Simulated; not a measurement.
# CrCaF6, PBE +U: a self-consistent calculation at fixed positions

Program: an electronic-structure code (development build), plane waves with its own PAW datasets. The cell is strained, with displaced atoms. It was generated, and needn't be a real material.

## Input

Lengths are in Å, energies in eV and positions fractional. Keys for the starting density, mixing and convergence are left out.

```yaml
crystal:
  lattice:
    - [2.704239, 4.678439, 0.002373]
    - [-2.713595, 4.683841, 0.007592]
    - [-0.001496, -3.115673, 4.782487]
  atoms:
    - { symbol: Cr, position: [0.005689, 0.993477, 0.957577] }
    - { symbol: Ca, position: [0.485607, 0.538769, 0.48262] }
    - { symbol: F, position: [0.211467, 0.59647, 0.753477] }
    - { symbol: F, position: [0.942067, 0.21939, 0.799276] }
    - { symbol: F, position: [0.627412, 0.955482, 0.786934] }
    - { symbol: F, position: [0.782292, 0.349954, 0.205487] }
    - { symbol: F, position: [0.115966, 0.7985, 0.273284] }
    - { symbol: F, position: [0.377069, 0.095267, 0.265221] }
kpoints:
  mp_grid: { grid: [4, 4, 4], shift: [0.5, 0.0, 0.0] }
magnetization:
  spin_polarized: true
scf:
  occupations: { method: cold, width: 0.1296 }
hamiltonian:
  pseudopotentials: { kind: paw }
  xc: pbe
  hubbard:
    projectors: all-electron-ortho-atomic
    sites: [{ species: Cr, l: d, u: 4.47, j: 0.41 }]
basis:
  ecutwfc: 420
```

## Result

- Free energy: -10047.7872 eV per cell, -1255.9734 eV per atom (its zero depends on the PAW datasets)
- Energy extrapolated to zero smearing: -10047.7872 eV per cell
- Valence electrons: 66
- k-points at the start of the run: 32
- Spin: collinear
- Total spin moment of the cell: about 2.0 μB

Electrons near each atom are the smooth valence density's integral over a sphere (radii in Å: Cr 1.40, Ca 1.40, F 0.96). The spheres may overlap, only waves up to 11 Å⁻¹ are summed, and the values aren't ionic charges. The spin moments are the program's own, from other spheres that don't overlap.

| Atom | Electrons | Spin moment, μB |
|---|---|---|
| Cr 1 | 14.35 | 1.55 |
| Ca 2 | 8.61 | 0.00 |
| F 3 | 6.66 | -0.01 |
| F 4 | 6.76 | 0.00 |
| F 5 | 6.69 | -0.01 |
| F 6 | 6.68 | -0.02 |
| F 7 | 6.71 | -0.02 |
| F 8 | 6.66 | -0.02 |

Eigenvalues of the Hubbard occupation matrices (spin up; spin down):

- Cr 1 3d: 0.30 0.34 0.35 0.97 0.97; 0.11 0.13 0.18 0.27 0.28

Long-wave Fourier components of the smooth valence density, as its integral over the cell times exp(-iG·r), in electrons:

| h k l | d, Å | Re | Im |
|---|---|---|---|
| 0 0 1 | 4.786 | 7.22 | 1.75 |
| 0 1 0 | 4.465 | 9.47 | -1.28 |
| 1 0 0 | 4.453 | 8.18 | -2.89 |
| 1 1 -1 | 4.448 | 10.7 | -0.16 |
| 1 1 0 | 3.925 | 20.4 | 0.23 |
| 1 0 -1 | 3.925 | 20.4 | -0.32 |
| 0 1 -1 | 3.923 | 18.1 | -6.31 |
| 0 1 1 | 2.855 | 12.0 | -2.30 |
| 1 0 1 | 2.849 | 12.0 | 7.98 |
| 1 1 -2 | 2.845 | 11.8 | -6.60 |
| 1 -1 0 | 2.709 | -1.72 | 2.17 |
| 1 2 -1 | 2.707 | -1.99 | -4.43 |
| 2 1 -1 | 2.702 | 0.84 | -2.93 |
| 1 1 1 | 2.450 | -1.25 | -1.89 |

This state isn't known to be the ground state.
